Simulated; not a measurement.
# Te2Li2K2Na2CdPb, r2SCAN: a self-consistent calculation at fixed positions

Program: an electronic-structure code (development build), plane waves with its own PAW datasets. The cell is a stack of two films. It was generated, and needn't be a real material.

## Input

Lengths are in Å, energies in eV and positions fractional. Keys for the starting density, mixing and convergence are left out.

```yaml
crystal:
  lattice:
    - [7.634722, 0.004952, -0.002643]
    - [0.003299, 5.018361, -0.030198]
    - [-0.002829, -0.048515, 7.913399]
  atoms:
    - { symbol: Te, position: [0.152185, 0.516214, 0.159679] }
    - { symbol: Te, position: [0.762911, 0.977429, 0.45926] }
    - { symbol: Li, position: [0.959307, 0.991876, 0.162709] }
    - { symbol: Li, position: [0.974166, 0.497718, 0.453473] }
    - { symbol: K, position: [0.645899, 0.500235, 0.149348] }
    - { symbol: K, position: [0.272716, 0.999084, 0.450638] }
    - { symbol: Na, position: [0.410943, 0.6899, 0.765411] }
    - { symbol: Cd, position: [0.657793, 0.193022, 0.796438] }
    - { symbol: Pb, position: [0.934575, 0.689039, 0.744618] }
    - { symbol: Na, position: [0.183048, 0.151725, 0.777671] }
kpoints:
  mp_grid: { grid: [3, 4, 3], shift: [0.5, 0.0, 0.0] }
magnetization:
  spin_polarized: false
scf:
  occupations: { method: gaussian, width: 0.0141 }
  lower_state_search: "off"
hamiltonian:
  pseudopotentials: { kind: paw }
  xc: r2scan
basis:
  ecutwfc: 500
```

## Result

- Free energy: -40656.0913 eV per cell, -4065.6091 eV per atom (its zero depends on the PAW datasets)
- Energy extrapolated to zero smearing: -40656.0913 eV per cell
- Valence electrons: 108
- k-points at the start of the run: 19
- Spin: not polarised

Electrons near each atom are the smooth valence density's integral over a sphere (radii in Å: Te 1.40, Li 1.40, K 1.40, Na 1.40, Cd 1.40, Pb 1.40). The spheres may overlap, only waves up to 11 Å⁻¹ are summed, and the values aren't ionic charges.

| Atom | Electrons |
|---|---|
| Te 1 | 14.17 |
| Te 2 | 14.19 |
| Li 3 | 2.52 |
| Li 4 | 2.76 |
| K 5 | 7.83 |
| K 6 | 7.85 |
| Na 7 | 8.23 |
| Cd 8 | 18.69 |
| Pb 9 | 12.09 |
| Na 10 | 8.30 |

Long-wave Fourier components of the smooth valence density, as its integral over the cell times exp(-iG·r), in electrons:

| h k l | d, Å | Re | Im |
|---|---|---|---|
| 0 0 1 | 7.913 | -3.06 | 19.2 |
| 1 0 0 | 7.635 | 6.57 | 10.7 |
| 1 0 -1 | 5.496 | 7.35 | 1.52 |
| 1 0 1 | 5.492 | -13.0 | -14.4 |
| 0 1 0 | 5.018 | 3.35 | -1.69 |
| 0 1 -1 | 4.261 | -28.4 | -18.4 |
| 0 1 1 | 4.215 | -16.3 | 6.29 |
| 1 1 0 | 4.196 | 0.90 | 20.6 |
| 1 -1 0 | 4.191 | -11.9 | 1.72 |
| 0 0 2 | 3.957 | -27.7 | 4.27 |
| 2 0 0 | 3.817 | -19.9 | -17.7 |
| 1 1 -1 | 3.723 | 8.31 | -5.59 |
| 1 -1 1 | 3.719 | 7.99 | -9.58 |
| 1 1 1 | 3.691 | 4.25 | 5.23 |

This state isn't known to be the ground state.
